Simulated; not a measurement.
# Sb4Cd4Br4, a composed functional: a self-consistent calculation at fixed positions

Program: an electronic-structure code (development build), plane waves with its own PAW datasets. The cell is a known structure type with other elements put in, at an estimated volume. It was generated, and needn't be a real material.

## Input

Lengths are in Å, energies in eV and positions fractional. Keys for the starting density, mixing and convergence are left out.

```yaml
crystal:
  lattice:
    - [7.17657, 0.0, 0.0]
    - [0.0, 7.398214, 0.0]
    - [3.401235, 0.0, 7.218477]
  atoms:
    - { symbol: Sb, position: [0.7758, 0.1308, 0.4414] }
    - { symbol: Sb, position: [0.7242, 0.6308, 0.0586] }
    - { symbol: Sb, position: [0.2242, 0.8692, 0.5586] }
    - { symbol: Sb, position: [0.2758, 0.3692, 0.9414] }
    - { symbol: Cd, position: [0.8575, 0.3006, 0.1181] }
    - { symbol: Cd, position: [0.6425, 0.8006, 0.3819] }
    - { symbol: Cd, position: [0.1425, 0.6994, 0.8819] }
    - { symbol: Cd, position: [0.3575, 0.1994, 0.6181] }
    - { symbol: Br, position: [0.767, 0.1026, 0.9163] }
    - { symbol: Br, position: [0.733, 0.6026, 0.5837] }
    - { symbol: Br, position: [0.233, 0.8974, 0.0837] }
    - { symbol: Br, position: [0.267, 0.3974, 0.4163] }
kpoints:
  mp_grid: { grid: [3, 3, 3], shift: [0.5, 0.5, 0.5] }
magnetization:
  spin_polarized: false
scf:
  occupations: { method: fermi_dirac, width: 0.0143 }
  lower_state_search: "off"
hamiltonian:
  pseudopotentials: { kind: paw }
  xc: { exchange: { rpw86: 0.11, b88: 0.89 }, correlation: lyp }
basis:
  ecutwfc: 420
```

## Result

- Free energy: -70298.7130 eV per cell, -5858.2261 eV per atom (its zero depends on the PAW datasets)
- Energy extrapolated to zero smearing: -70298.7079 eV per cell
- Valence electrons: 168
- k-points at the start of the run: 10
- Spin: not polarised

Electrons near each atom are the smooth valence density's integral over a sphere (radii in Å: Sb 1.40, Cd 1.40, Br 1.40). The spheres may overlap, only waves up to 11 Å⁻¹ are summed, and the values aren't ionic charges.

| Atom | Electrons |
|---|---|
| Sb 1 | 13.03 |
| Sb 2 | 13.03 |
| Sb 3 | 13.03 |
| Sb 4 | 13.03 |
| Cd 5 | 18.93 |
| Cd 6 | 18.93 |
| Cd 7 | 18.93 |
| Cd 8 | 18.93 |
| Br 9 | 6.08 |
| Br 10 | 6.08 |
| Br 11 | 6.08 |
| Br 12 | 6.08 |

Long-wave Fourier components of the smooth valence density, as its integral over the cell times exp(-iG·r), in electrons:

| h k l | d, Å | Re | Im |
|---|---|---|---|
| 1 0 1 | 6.359 | 72.3 | 0.00 |
| 0 1 1 | 5.167 | -32.1 | 0.00 |
| 0 1 -1 | 5.167 | -32.1 | 0.00 |
| 1 1 0 | 4.880 | -6.29 | 0.00 |
| 1 -1 0 | 4.880 | -6.29 | 0.00 |
| 1 1 1 | 4.823 | -13.1 | 0.00 |
| 1 -1 1 | 4.823 | 13.1 | 0.00 |
| 1 0 -1 | 4.045 | -15.9 | 0.00 |
| 0 2 0 | 3.699 | -47.2 | 0.00 |
| 0 0 2 | 3.609 | 42.6 | 0.00 |
| 1 1 -1 | 3.549 | 38.1 | 0.00 |
| 1 -1 -1 | 3.549 | -38.1 | 0.00 |
| 1 1 2 | 3.484 | -39.4 | 0.00 |
| 1 -1 2 | 3.484 | -39.4 | 0.00 |

This state isn't known to be the ground state.
